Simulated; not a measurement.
# NiSLi, r2SCAN: a self-consistent calculation at fixed positions

Program: an electronic-structure code (development build), plane waves with its own PAW datasets. The cell is a known structure type with other elements put in, then strained and with its atoms displaced. It was generated, and needn't be a real material.

## Input

Lengths are in Å, energies in eV and positions fractional. Keys for the starting density, mixing and convergence are left out.

```yaml
crystal:
  lattice:
    - [2.229403, 3.805981, -0.084444]
    - [-2.186548, 3.781239, -0.068331]
    - [-0.015178, -0.083088, 4.143706]
  atoms:
    - { symbol: Ni, position: [0.636458, 0.662194, 0.012255] }
    - { symbol: S, position: [0.68817, 0.682417, 0.476493] }
    - { symbol: Li, position: [0.017999, 0.005568, 0.502546] }
kpoints:
  mp_grid: { grid: [5, 5, 4], shift: [0.0, 0.0, 0.0] }
magnetization:
  spin_polarized: false
scf:
  occupations: { method: fermi_dirac, width: 0.0564 }
  lower_state_search: "off"
hamiltonian:
  pseudopotentials: { kind: paw }
  xc: r2scan
basis:
  ecutwfc: 500
```

## Result

- Free energy: -6957.1720 eV per cell, -2319.0573 eV per atom (its zero depends on the PAW datasets)
- Energy extrapolated to zero smearing: -6957.1637 eV per cell
- Valence electrons: 27
- k-points at the start of the run: 51
- Spin: not polarised

Electrons near each atom are the smooth valence density's integral over a sphere (radii in Å: Ni 1.38, S 1.32, Li 1.40). The spheres may overlap, only waves up to 11 Å⁻¹ are summed, and the values aren't ionic charges.

| Atom | Electrons |
|---|---|
| Ni 1 | 17.81 |
| S 2 | 5.69 |
| Li 3 | 2.55 |

Long-wave Fourier components of the smooth valence density, as its integral over the cell times exp(-iG·r), in electrons:

| h k l | d, Å | Re | Im |
|---|---|---|---|
| 0 0 1 | 4.141 | 9.26 | -1.79 |
| 1 0 0 | 3.834 | -9.22 | 14.5 |
| 0 1 0 | 3.798 | -7.33 | 15.9 |
| 1 1 0 | 3.791 | -4.99 | -17.1 |
| 1 1 -1 | 2.854 | -2.88 | -11.2 |
| 1 0 -1 | 2.851 | -10.7 | 7.17 |
| 0 1 -1 | 2.819 | -8.92 | 8.44 |
| 0 1 1 | 2.779 | -6.48 | 9.85 |
| 1 0 1 | 2.777 | -8.33 | 8.83 |
| 1 1 1 | 2.742 | -5.38 | -9.96 |
| 1 -1 0 | 2.208 | 13.9 | 1.66 |
| 2 1 0 | 2.204 | 13.0 | 3.67 |
| 1 2 0 | 2.183 | 13.5 | 2.09 |
| 0 0 2 | 2.071 | 13.1 | -1.51 |

This state isn't known to be the ground state.
